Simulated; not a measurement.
# Tb4Pt4Pb2, PBE: a self-consistent calculation at fixed positions

Program: an electronic-structure code (development build), plane waves with its own PAW datasets. The cell is a known structure type with other elements put in, then strained and with its atoms displaced. It was generated, and needn't be a real material.

## Input

Lengths are in Å, energies in eV and positions fractional. Keys for the starting density, mixing and convergence are left out.

```yaml
crystal:
  lattice:
    - [7.739645, 0.049056, -0.041391]
    - [0.049056, 7.486764, -0.048192]
    - [-0.019697, -0.022934, 3.693503]
  atoms:
    - { symbol: Tb, position: [0.152649, 0.69379, 0.432107], spin: 6.0 }
    - { symbol: Tb, position: [0.34987, 0.209666, 0.457239], spin: -6.0 }
    - { symbol: Tb, position: [0.814033, 0.33474, 0.474328], spin: 6.0 }
    - { symbol: Tb, position: [0.676103, 0.810111, 0.527543], spin: -6.0 }
    - { symbol: Pt, position: [0.358575, 0.872709, 0.033766], spin: 0.0 }
    - { symbol: Pt, position: [0.123897, 0.430272, 0.013246], spin: 0.0 }
    - { symbol: Pt, position: [0.626883, 0.166983, 0.941026], spin: 0.0 }
    - { symbol: Pt, position: [0.859724, 0.585593, 0.986502], spin: 0.0 }
    - { symbol: Pb, position: [0.987869, 0.950745, 0.997604], spin: 0.0 }
    - { symbol: Pb, position: [0.478715, 0.526737, 0.980431], spin: 0.0 }
kpoints:
  mp_grid: { grid: [3, 3, 5], shift: [0.5, 0.0, 0.0] }
magnetization:
  spin_polarized: true
scf:
  occupations: { method: methfessel_paxton, width: 0.0507 }
hamiltonian:
  pseudopotentials: { kind: paw }
  xc: pbe
basis:
  ecutwfc: 420
```

## Result

- Free energy: -113685.7167 eV per cell, -11368.5717 eV per atom (its zero depends on the PAW datasets)
- Energy extrapolated to zero smearing: -113685.7172 eV per cell
- Valence electrons: 176
- k-points at the start of the run: 23
- Spin: collinear
- Total spin moment of the cell: about 0.0 μB

Electrons near each atom are the smooth valence density's integral over a sphere (radii in Å: Tb 1.40, Pt 1.40, Pb 1.40). The spheres may overlap, only waves up to 11 Å⁻¹ are summed, and the values aren't ionic charges. The spin moments are the program's own, from other spheres that don't overlap.

| Atom | Electrons | Spin moment, μB |
|---|---|---|
| Tb 1 | 17.18 | 5.83 |
| Tb 2 | 16.84 | -5.84 |
| Tb 3 | 17.06 | 5.83 |
| Tb 4 | 16.85 | -5.84 |
| Pt 5 | 17.11 | 0.01 |
| Pt 6 | 17.37 | 0.02 |
| Pt 7 | 17.15 | 0.02 |
| Pt 8 | 17.46 | 0.01 |
| Pb 9 | 12.21 | -0.01 |
| Pb 10 | 12.26 | 0.00 |

Long-wave Fourier components of the smooth valence density, as its integral over the cell times exp(-iG·r), in electrons:

| h k l | d, Å | Re | Im |
|---|---|---|---|
| 1 0 0 | 7.739 | -0.81 | 2.64 |
| 0 1 0 | 7.486 | -13.8 | 5.53 |
| 1 1 0 | 5.415 | -13.2 | 8.06 |
| 1 -1 0 | 5.346 | -26.3 | -11.7 |
| 2 0 0 | 3.869 | -13.6 | 2.38 |
| 0 2 0 | 3.743 | -14.6 | 8.37 |
| 0 0 1 | 3.693 | 17.0 | -5.74 |
| 2 1 0 | 3.455 | 11.2 | 2.21 |
| 2 -1 0 | 3.420 | -6.96 | -0.60 |
| 1 2 0 | 3.386 | 16.6 | 3.83 |
| 1 -2 0 | 3.353 | 13.9 | -9.10 |
| 1 0 -1 | 3.347 | 15.7 | 1.15 |
| 0 1 -1 | 3.329 | -7.20 | 1.46 |
| 1 0 1 | 3.319 | -11.2 | -9.19 |

A later search on this cell and these settings reached a state 1.2 meV per atom lower, so the state above isn't the ground state. An open f shell has many self-consistent states, and a run often ends in a higher one.
